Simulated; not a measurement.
# Au2In4H, r2SCAN: a self-consistent calculation at fixed positions

Program: an electronic-structure code (development build), plane waves with its own PAW datasets. The cell is a crystal's, with a point defect. It was generated, and needn't be a real material.

## Input

Lengths are in Å, energies in eV and positions fractional. Keys for the starting density, mixing and convergence are left out.

```yaml
crystal:
  lattice:
    - [-3.271186, 0.038301, 3.317689]
    - [3.218889, 0.047912, 3.265391]
    - [0.009611, 6.421844, 0.086213]
  atoms:
    - { symbol: Au, position: [0.009356, 0.989328, 0.007091] }
    - { symbol: Au, position: [0.530852, 0.515748, 0.490724] }
    - { symbol: In, position: [0.991316, 0.539041, 0.255431] }
    - { symbol: In, position: [0.486287, 0.989305, 0.746689] }
    - { symbol: In, position: [0.975321, 0.509098, 0.740598] }
    - { symbol: In, position: [0.506769, 0.013386, 0.230002] }
    - { symbol: H, position: [0.054856, 0.974236, 0.523327] }
kpoints:
  mp_grid: { grid: [4, 4, 3], shift: [0.5, 0.5, 0.0] }
magnetization:
  spin_polarized: false
scf:
  occupations: { method: cold, width: 0.0143 }
  lower_state_search: "off"
hamiltonian:
  pseudopotentials: { kind: paw }
  xc: r2scan
basis:
  ecutwfc: 500
```

## Result

- Free energy: -48789.8438 eV per cell, -6969.9777 eV per atom (its zero depends on the PAW datasets)
- Energy extrapolated to zero smearing: -48789.8439 eV per cell
- Valence electrons: 91
- k-points at the start of the run: 24
- Spin: not polarised

Electrons near each atom are the smooth valence density's integral over a sphere (radii in Å: Au 1.40, In 1.40, H 0.66). The spheres may overlap, only waves up to 11 Å⁻¹ are summed, and the values aren't ionic charges.

| Atom | Electrons |
|---|---|
| Au 1 | 18.07 |
| Au 2 | 18.07 |
| In 3 | 11.55 |
| In 4 | 11.46 |
| In 5 | 11.47 |
| In 6 | 11.50 |
| H 7 | 0.56 |

Long-wave Fourier components of the smooth valence density, as its integral over the cell times exp(-iG·r), in electrons:

| h k l | d, Å | Re | Im |
|---|---|---|---|
| 0 0 1 | 6.420 | -0.80 | -1.54 |
| 1 0 0 | 4.658 | 1.04 | 3.43 |
| 0 1 0 | 4.584 | 1.18 | 5.48 |
| 1 0 1 | 3.800 | 25.4 | -3.16 |
| 0 1 1 | 3.768 | 28.9 | -0.64 |
| 1 0 -1 | 3.741 | 24.3 | -3.39 |
| 0 1 -1 | 3.694 | 27.8 | -0.88 |
| 1 1 0 | 3.290 | -6.68 | -3.16 |
| 1 -1 0 | 3.245 | -6.08 | -7.68 |
| 0 0 2 | 3.210 | -6.14 | -2.59 |
| 1 1 1 | 2.960 | 3.74 | 2.56 |
| 1 -1 -1 | 2.900 | 0.08 | 1.40 |
| 1 1 -1 | 2.897 | -4.27 | 4.85 |
| 1 -1 1 | 2.892 | -1.64 | -1.17 |

This state isn't known to be the ground state.
